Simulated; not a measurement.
# Cu2Pd8Hf4, PBE: a self-consistent calculation at fixed positions

Program: an electronic-structure code (development build), plane waves with its own PAW datasets. The cell is a known structure type with other elements put in, then strained and with its atoms displaced. It was generated, and needn't be a real material.

## Input

Lengths are in Å, energies in eV and positions fractional. Keys for the starting density, mixing and convergence are left out.

```yaml
crystal:
  lattice:
    - [3.724504, 0.120977, -0.032742]
    - [1.332051, -16.627133, -0.398857]
    - [0.032663, -0.087064, -3.545473]
  atoms:
    - { symbol: Cu, position: [0.729345, 0.506611, 0.752457] }
    - { symbol: Cu, position: [0.230749, 0.497798, 0.240334] }
    - { symbol: Pd, position: [0.468293, 0.051017, 0.752616] }
    - { symbol: Pd, position: [0.517284, 0.947607, 0.238567] }
    - { symbol: Pd, position: [0.207555, 0.587303, 0.735096] }
    - { symbol: Pd, position: [0.806885, 0.409331, 0.269096] }
    - { symbol: Pd, position: [0.874429, 0.226103, 0.727785] }
    - { symbol: Pd, position: [0.093004, 0.778803, 0.271214] }
    - { symbol: Pd, position: [0.606865, 0.777317, 0.757409] }
    - { symbol: Pd, position: [0.438371, 0.234845, 0.241555] }
    - { symbol: Hf, position: [0.329184, 0.351828, 0.741005] }
    - { symbol: Hf, position: [0.635974, 0.650141, 0.232098] }
    - { symbol: Hf, position: [0.062856, 0.903512, 0.748323] }
    - { symbol: Hf, position: [0.963521, 0.104877, 0.244456] }
kpoints:
  mp_grid: { grid: [5, 1, 5], shift: [0.0, 0.0, 0.0] }
magnetization:
  spin_polarized: false
scf:
  occupations: { method: fermi_dirac }
  lower_state_search: "off"
hamiltonian:
  pseudopotentials: { kind: paw }
  xc: pbe
basis:
  ecutwfc: 420
```

## Result

- Free energy: -131921.7593 eV per cell, -9422.9828 eV per atom (its zero depends on the PAW datasets)
- Energy extrapolated to zero smearing: -131921.6653 eV per cell
- Valence electrons: 286
- k-points at the start of the run: 13
- Spin: not polarised

Electrons near each atom are the smooth valence density's integral over a sphere (radii in Å: Cu 1.40, Pd 1.40, Hf 1.40). The spheres may overlap, only waves up to 11 Å⁻¹ are summed, and the values aren't ionic charges.

| Atom | Electrons |
|---|---|
| Cu 1 | 19.30 |
| Cu 2 | 19.38 |
| Pd 3 | 17.68 |
| Pd 4 | 17.70 |
| Pd 5 | 17.86 |
| Pd 6 | 17.80 |
| Pd 7 | 17.70 |
| Pd 8 | 17.59 |
| Pd 9 | 17.61 |
| Pd 10 | 17.72 |
| Hf 11 | 24.09 |
| Hf 12 | 24.02 |
| Hf 13 | 24.12 |
| Hf 14 | 24.03 |

Long-wave Fourier components of the smooth valence density, as its integral over the cell times exp(-iG·r), in electrons:

| h k l | d, Å | Re | Im |
|---|---|---|---|
| 0 1 0 | 16.647 | -12.5 | -0.82 |
| 0 2 0 | 8.323 | 13.7 | 2.43 |
| 0 3 0 | 5.549 | -12.5 | 4.21 |
| 0 4 0 | 4.162 | 1.71 | -3.15 |
| 1 0 0 | 3.722 | -5.77 | -1.79 |
| 1 1 0 | 3.669 | 7.60 | -2.28 |
| 1 -1 0 | 3.597 | 15.4 | 0.87 |
| 0 0 1 | 3.542 | -1.17 | 0.23 |
| 0 1 1 | 3.499 | 3.05 | 3.35 |
| 1 2 0 | 3.459 | 21.9 | -4.94 |
| 0 1 -1 | 3.431 | 0.16 | 1.67 |
| 1 -2 0 | 3.340 | -16.3 | -10.1 |
| 0 5 0 | 3.329 | -9.80 | 3.77 |
| 0 2 1 | 3.317 | -26.8 | -0.53 |

This state isn't known to be the ground state.
